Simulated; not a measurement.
# Cs2Co2Cl6, PBE: a self-consistent calculation at fixed positions

Program: an electronic-structure code (development build), plane waves with its own PAW datasets. The cell matches entry 1539115 of the Crystallography Open Database, at 1.044 times its volume per atom.

## Input

Lengths are in Å, energies in eV and positions fractional. Keys for the starting density, mixing and convergence are left out.

```yaml
crystal:
  lattice:
    - [7.306138, 0.0, 0.0]
    - [-3.653069, 6.327303, 0.0]
    - [0.0, 0.0, 6.118798]
  atoms:
    - { symbol: Cs, position: [0.3333, 0.6667, 0.75] }
    - { symbol: Cs, position: [0.6666, 0.3333, 0.25] }
    - { symbol: Co, position: [0.0, 0.0, 0.0] }
    - { symbol: Co, position: [0.0, 0.0, 0.5] }
    - { symbol: Cl, position: [0.1545, 0.8455, 0.25] }
    - { symbol: Cl, position: [0.309, 0.1545, 0.75] }
    - { symbol: Cl, position: [0.1545, 0.309, 0.25] }
    - { symbol: Cl, position: [0.8455, 0.1545, 0.75] }
    - { symbol: Cl, position: [0.691, 0.8455, 0.25] }
    - { symbol: Cl, position: [0.8455, 0.691, 0.75] }
kpoints:
  mp_grid: { grid: [3, 3, 3], shift: [0.0, 0.0, 0.0] }
magnetization:
  spin_polarized: false
scf:
  occupations: { method: fermi_dirac }
  lower_state_search: "off"
hamiltonian:
  pseudopotentials: { kind: paw }
  xc: pbe
basis:
  ecutwfc: 420
```

## Result

- Free energy: -28081.1531 eV per cell, -2808.1153 eV per atom (its zero depends on the PAW datasets)
- Energy extrapolated to zero smearing: -28080.9563 eV per cell
- Valence electrons: 94
- k-points at the start of the run: 8
- Spin: not polarised

Electrons near each atom are the smooth valence density's integral over a sphere (radii in Å: Cs 1.40, Co 1.39, Cl 1.28). The spheres may overlap, only waves up to 11 Å⁻¹ are summed, and the values aren't ionic charges.

| Atom | Electrons |
|---|---|
| Cs 1 | 6.65 |
| Cs 2 | 6.65 |
| Co 3 | 16.22 |
| Co 4 | 16.22 |
| Cl 5 | 6.19 |
| Cl 6 | 6.19 |
| Cl 7 | 6.19 |
| Cl 8 | 6.19 |
| Cl 9 | 6.19 |
| Cl 10 | 6.19 |

Long-wave Fourier components of the smooth valence density, as its integral over the cell times exp(-iG·r), in electrons:

| h k l | d, Å | Re | Im |
|---|---|---|---|
| 0 1 0 | 6.327 | 33.8 | 0.00 |
| 1 0 0 | 6.327 | 33.8 | 0.00 |
| 1 -1 0 | 6.327 | 33.8 | 0.00 |
| 0 1 1 | 4.399 | -1.60 | 0.00 |
| 0 1 -1 | 4.399 | 1.60 | 0.00 |
| 1 0 1 | 4.399 | 1.60 | 0.00 |
| 1 0 -1 | 4.399 | -1.60 | 0.00 |
| 1 -1 1 | 4.399 | -1.60 | 0.00 |
| 1 -1 -1 | 4.399 | 1.60 | 0.00 |
| 1 1 0 | 3.653 | 27.0 | 0.00 |
| 1 -2 0 | 3.653 | 27.0 | 0.00 |
| 2 -1 0 | 3.653 | 27.0 | 0.01 |
| 0 2 0 | 3.164 | 11.3 | 0.00 |
| 2 0 0 | 3.164 | 11.3 | 0.00 |

This state isn't known to be the ground state.
